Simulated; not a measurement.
# Lu2Au4, a composed functional: a self-consistent calculation at fixed positions

Program: an electronic-structure code (development build), plane waves with its own PAW datasets. The cell is a known structure type with other elements put in, at an estimated volume, with no exact symmetry. It was generated, and needn't be a real material.

## Input

Lengths are in Å, energies in eV and positions fractional. Keys for the starting density, mixing and convergence are left out.

```yaml
crystal:
  lattice:
    - [-0.04176285, 3.78149863, 3.84763589]
    - [3.82099407, -0.04109445, 3.84696748]
    - [3.81542536, 3.77526151, -0.03552474]
  atoms:
    - { symbol: Lu, position: [0.012966, 0.982114, 0.989882] }
    - { symbol: Lu, position: [0.26229, 0.244453, 0.248763] }
    - { symbol: Au, position: [0.612159, 0.637964, 0.642829] }
    - { symbol: Au, position: [0.118068, 0.625787, 0.622585] }
    - { symbol: Au, position: [0.634334, 0.616728, 0.131815] }
    - { symbol: Au, position: [0.633457, 0.120218, 0.618203] }
kpoints:
  mp_grid: { grid: [4, 4, 4], shift: [0.5, 0.0, 0.5] }
magnetization:
  spin_polarized: false
scf:
  occupations: { method: fermi_dirac }
  lower_state_search: "off"
hamiltonian:
  pseudopotentials: { kind: paw }
  xc: { exchange: r2scan, correlation: pbe }
basis:
  ecutwfc: 500
```

## Result

- Free energy: -82132.4496 eV per cell, -13688.7416 eV per atom (its zero depends on the PAW datasets)
- Energy extrapolated to zero smearing: -82132.3854 eV per cell
- Valence electrons: 126
- k-points at the start of the run: 32
- Spin: not polarised

Electrons near each atom are the smooth valence density's integral over a sphere (radii in Å: Lu 1.40, Au 1.40). The spheres may overlap, only waves up to 11 Å⁻¹ are summed, and the values aren't ionic charges.

| Atom | Electrons |
|---|---|
| Lu 1 | 22.83 |
| Lu 2 | 22.82 |
| Au 3 | 18.16 |
| Au 4 | 18.13 |
| Au 5 | 18.13 |
| Au 6 | 18.14 |

Long-wave Fourier components of the smooth valence density, as its integral over the cell times exp(-iG·r), in electrons:

| h k l | d, Å | Re | Im |
|---|---|---|---|
| 1 0 0 | 4.446 | -1.66 | -0.01 |
| 0 1 0 | 4.445 | 0.45 | 3.82 |
| 0 0 1 | 4.436 | -0.56 | 2.21 |
| 1 1 1 | 4.382 | 1.20 | -0.39 |
| 1 1 0 | 3.865 | -0.29 | 1.42 |
| 0 1 1 | 3.839 | -3.99 | 2.81 |
| 1 0 1 | 3.799 | 0.07 | 0.91 |
| 1 0 -1 | 2.737 | 31.8 | -2.80 |
| 0 1 -1 | 2.722 | 32.1 | 0.47 |
| 1 -1 0 | 2.717 | 31.5 | -3.98 |
| 1 2 1 | 2.711 | 32.0 | 5.39 |
| 2 1 1 | 2.697 | 31.8 | -3.81 |
| 1 1 2 | 2.683 | 31.9 | 6.81 |
| 1 1 -1 | 2.335 | 25.6 | -28.3 |

This state isn't known to be the ground state.
